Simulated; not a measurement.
# Fe2Nb2O8, BLYP: a self-consistent calculation at fixed positions

Program: an electronic-structure code (development build), plane waves with its own PAW datasets. The cell is strained, with displaced atoms. It was generated, and needn't be a real material.

## Input

Lengths are in Å, energies in eV and positions fractional. Keys for the starting density, mixing and convergence are left out.

```yaml
crystal:
  lattice:
    - [4.915311, -0.01844, -0.003945]
    - [-0.020712, 5.558125, 0.034753]
    - [-0.00845, 0.028759, 4.590623]
  atoms:
    - { symbol: Fe, position: [0.233288, 0.644982, 0.511397] }
    - { symbol: Fe, position: [0.759548, 0.336176, 0.519771] }
    - { symbol: Nb, position: [0.236241, 0.156939, 0.035458] }
    - { symbol: Nb, position: [0.728224, 0.823827, 0.998383] }
    - { symbol: O, position: [0.930281, 0.094498, 0.77723] }
    - { symbol: O, position: [0.569017, 0.135201, 0.239581] }
    - { symbol: O, position: [0.07333, 0.892441, 0.236816] }
    - { symbol: O, position: [0.405691, 0.872277, 0.788259] }
    - { symbol: O, position: [0.409765, 0.39847, 0.73659] }
    - { symbol: O, position: [0.055306, 0.382469, 0.236314] }
    - { symbol: O, position: [0.608264, 0.620035, 0.263769] }
    - { symbol: O, position: [0.922058, 0.584654, 0.738774] }
kpoints:
  mp_grid: { grid: [4, 3, 4], shift: [0.5, 0.0, 0.0] }
magnetization:
  spin_polarized: false
scf:
  occupations: { method: fermi_dirac }
  lower_state_search: "off"
hamiltonian:
  pseudopotentials: { kind: paw }
  xc: blyp
basis:
  ecutwfc: 420
```

## Result

- Free energy: -22664.9284 eV per cell, -1888.7440 eV per atom (its zero depends on the PAW datasets)
- Energy extrapolated to zero smearing: -22664.7540 eV per cell
- Valence electrons: 106
- k-points at the start of the run: 24
- Spin: not polarised

Electrons near each atom are the smooth valence density's integral over a sphere (radii in Å: Fe 1.40, Nb 1.40, O 0.95). The spheres may overlap, only waves up to 11 Å⁻¹ are summed, and the values aren't ionic charges.

| Atom | Electrons |
|---|---|
| Fe 1 | 16.15 |
| Fe 2 | 16.30 |
| Nb 3 | 12.50 |
| Nb 4 | 12.34 |
| O 5 | 5.81 |
| O 6 | 5.79 |
| O 7 | 5.82 |
| O 8 | 5.81 |
| O 9 | 5.68 |
| O 10 | 5.80 |
| O 11 | 5.82 |
| O 12 | 5.73 |

Long-wave Fourier components of the smooth valence density, as its integral over the cell times exp(-iG·r), in electrons:

| h k l | d, Å | Re | Im |
|---|---|---|---|
| 0 1 0 | 5.558 | -6.62 | -0.60 |
| 1 0 0 | 4.915 | 3.22 | 0.31 |
| 0 0 1 | 4.590 | -6.29 | 0.50 |
| 1 -1 0 | 3.696 | -7.72 | 0.46 |
| 1 1 0 | 3.668 | 5.84 | -2.63 |
| 0 1 1 | 3.561 | 22.3 | -1.66 |
| 0 1 -1 | 3.518 | 25.6 | 4.18 |
| 1 0 -1 | 3.359 | -1.58 | -0.42 |
| 1 0 1 | 3.350 | -1.92 | -0.60 |
| 1 -1 -1 | 2.893 | 31.0 | 4.09 |
| 1 1 1 | 2.875 | -28.0 | -0.30 |
| 1 -1 1 | 2.864 | 25.5 | -2.19 |
| 1 1 -1 | 2.857 | -26.1 | -8.10 |
| 0 2 0 | 2.779 | -8.01 | -1.08 |

This state isn't known to be the ground state.
